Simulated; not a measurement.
# Ti6Al2, PBEsol: a self-consistent calculation at fixed positions

Program: an electronic-structure code (development build), plane waves with its own PAW datasets. The cell matches entry 1532767 of the Crystallography Open Database, at 1.008 times its volume per atom.

## Input

Lengths are in Å, energies in eV and positions fractional. Keys for the starting density, mixing and convergence are left out.

```yaml
crystal:
  lattice:
    - [5.77994092, 0.0, 0.0]
    - [-2.88997046, 5.00557524, 0.0]
    - [0.0, 0.0, 4.67689876]
  atoms:
    - { symbol: Ti, position: [0.8333, 0.1667, 0.25], spin: 1, spin_axis: [0.12362, -0.98002, 0.15584] }
    - { symbol: Ti, position: [0.6666, 0.8333, 0.75], spin: 1, spin_axis: [0.76436, -0.64197, 0.06025] }
    - { symbol: Ti, position: [0.8333, 0.6666, 0.25], spin: 1, spin_axis: [0.95864, -0.02801, 0.28325] }
    - { symbol: Ti, position: [0.1667, 0.8333, 0.75], spin: 1, spin_axis: [-0.90357, 0.27259, 0.33053] }
    - { symbol: Ti, position: [0.3334, 0.1667, 0.25], spin: 1, spin_axis: [-0.71505, -0.45461, -0.53107] }
    - { symbol: Ti, position: [0.1667, 0.3334, 0.75], spin: 1, spin_axis: [0.27223, 0.61892, -0.73677] }
    - { symbol: Al, position: [0.3333, 0.6667, 0.25] }
    - { symbol: Al, position: [0.6666, 0.3333, 0.75] }
kpoints:
  mp_grid: { grid: [4, 4, 4], shift: [0.0, 0.0, 0.0] }
magnetization:
  noncollinear: true
  spin_orbit: false
scf:
  occupations: { method: fermi_dirac, width: 0.0442 }
hamiltonian:
  pseudopotentials: { kind: paw }
  xc: pbesol
basis:
  ecutwfc: 420
```

## Result

- Free energy: -15894.6468 eV per cell, -1986.8308 eV per atom (its zero depends on the PAW datasets)
- Energy extrapolated to zero smearing: -15894.6263 eV per cell
- Valence electrons: 78
- k-points at the start of the run: 48
- Spin: spinor wavefunctions, with every site's spin moment under 0.01 μB

Electrons near each atom are the smooth valence density's integral over a sphere (radii in Å: Ti 1.40, Al 1.40). The spheres may overlap, only waves up to 11 Å⁻¹ are summed, and the values aren't ionic charges.

| Atom | Electrons |
|---|---|
| Ti 1 | 10.95 |
| Ti 2 | 10.95 |
| Ti 3 | 10.95 |
| Ti 4 | 10.95 |
| Ti 5 | 10.95 |
| Ti 6 | 10.95 |
| Al 7 | 2.28 |
| Al 8 | 2.28 |

Long-wave Fourier components of the smooth valence density, as its integral over the cell times exp(-iG·r), in electrons:

| h k l | d, Å | Re | Im |
|---|---|---|---|
| 1 0 0 | 5.006 | 8.07 | 0.00 |
| 1 -1 0 | 5.006 | 8.07 | 0.00 |
| 0 1 0 | 5.006 | 8.07 | 0.00 |
| 1 0 1 | 3.417 | 12.5 | 0.00 |
| 1 0 -1 | 3.417 | -12.5 | 0.00 |
| 1 -1 1 | 3.417 | -12.5 | 0.00 |
| 1 -1 -1 | 3.417 | 12.5 | 0.00 |
| 0 1 1 | 3.417 | -12.5 | 0.00 |
| 0 1 -1 | 3.417 | 12.5 | 0.00 |
| 2 -1 0 | 2.890 | -13.1 | 0.00 |
| 1 1 0 | 2.890 | -13.1 | 0.00 |
| 1 -2 0 | 2.890 | -13.1 | 0.00 |
| 2 0 0 | 2.503 | -18.8 | 0.00 |
| 2 -2 0 | 2.503 | -18.8 | 0.00 |

This state isn't known to be the ground state.
